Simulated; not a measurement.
# Au3N3Ni3, a composed functional: a self-consistent calculation at fixed positions

Program: an electronic-structure code (development build), plane waves with its own PAW datasets. The cell is a known structure type with other elements put in, at an estimated volume. It was generated, and needn't be a real material.

## Input

Lengths are in Å, energies in eV and positions fractional. Keys for the starting density, mixing and convergence are left out.

```yaml
crystal:
  lattice:
    - [6.602004, 0.0, 0.0]
    - [-3.301002, 5.717505, 0.0]
    - [0.0, 0.0, 3.022969]
  atoms:
    - { symbol: Au, position: [0.0, 0.0, 0.0] }
    - { symbol: Au, position: [0.3333, 0.6667, 0.5] }
    - { symbol: Au, position: [0.6667, 0.3333, 0.5] }
    - { symbol: "N", position: [0.2816, 0.0, 0.5] }
    - { symbol: "N", position: [0.7184, 0.7184, 0.5] }
    - { symbol: "N", position: [0.0, 0.2816, 0.5] }
    - { symbol: Ni, position: [0.6152, 0.0, 0.0] }
    - { symbol: Ni, position: [0.3848, 0.3848, 0.0] }
    - { symbol: Ni, position: [0.0, 0.6152, 0.0] }
kpoints:
  mp_grid: { grid: [3, 3, 6], shift: [0.0, 0.0, 0.5] }
magnetization:
  spin_polarized: false
scf:
  occupations: { method: fermi_dirac, width: 0.0325 }
  lower_state_search: "off"
hamiltonian:
  pseudopotentials: { kind: paw }
  xc:
    exchange: { pbe: { weight: 1.0, kappa: 0.459, mu: 0.2089 } }
    correlation: { pbe: { weight: 1.0, beta: 0.0338 } }
basis:
  ecutwfc: 420
```

## Result

- Free energy: -58078.6160 eV per cell, -6453.1796 eV per atom (its zero depends on the PAW datasets)
- Energy extrapolated to zero smearing: -58078.5955 eV per cell
- Valence electrons: 126
- k-points at the start of the run: 12
- Spin: not polarised

Electrons near each atom are the smooth valence density's integral over a sphere (radii in Å: Au 1.40, N 1.02, Ni 1.38). The spheres may overlap, only waves up to 11 Å⁻¹ are summed, and the values aren't ionic charges.

| Atom | Electrons |
|---|---|
| Au 1 | 17.90 |
| Au 2 | 18.05 |
| Au 3 | 18.05 |
| N 4 | 4.41 |
| N 5 | 4.40 |
| N 6 | 4.41 |
| Ni 7 | 17.53 |
| Ni 8 | 17.54 |
| Ni 9 | 17.53 |

Long-wave Fourier components of the smooth valence density, as its integral over the cell times exp(-iG·r), in electrons:

| h k l | d, Å | Re | Im |
|---|---|---|---|
| 1 0 0 | 5.718 | -5.54 | 0.00 |
| 0 1 0 | 5.718 | -5.54 | 0.00 |
| 1 -1 0 | 5.718 | -5.55 | 0.00 |
| 1 1 0 | 3.301 | 13.6 | 24.6 |
| 1 -2 0 | 3.301 | 13.6 | 24.6 |
| 2 -1 0 | 3.301 | 13.6 | -24.6 |
| 0 0 1 | 3.023 | 19.4 | 0.00 |
| 2 0 0 | 2.859 | 13.8 | 0.00 |
| 0 2 0 | 2.859 | 13.8 | 0.00 |
| 2 -2 0 | 2.859 | 13.9 | 0.00 |
| 0 1 1 | 2.672 | 12.7 | 0.00 |
| 0 1 -1 | 2.672 | 12.7 | 0.00 |
| 1 0 1 | 2.672 | 12.7 | 0.00 |
| 1 0 -1 | 2.672 | 12.7 | 0.00 |

This state isn't known to be the ground state.
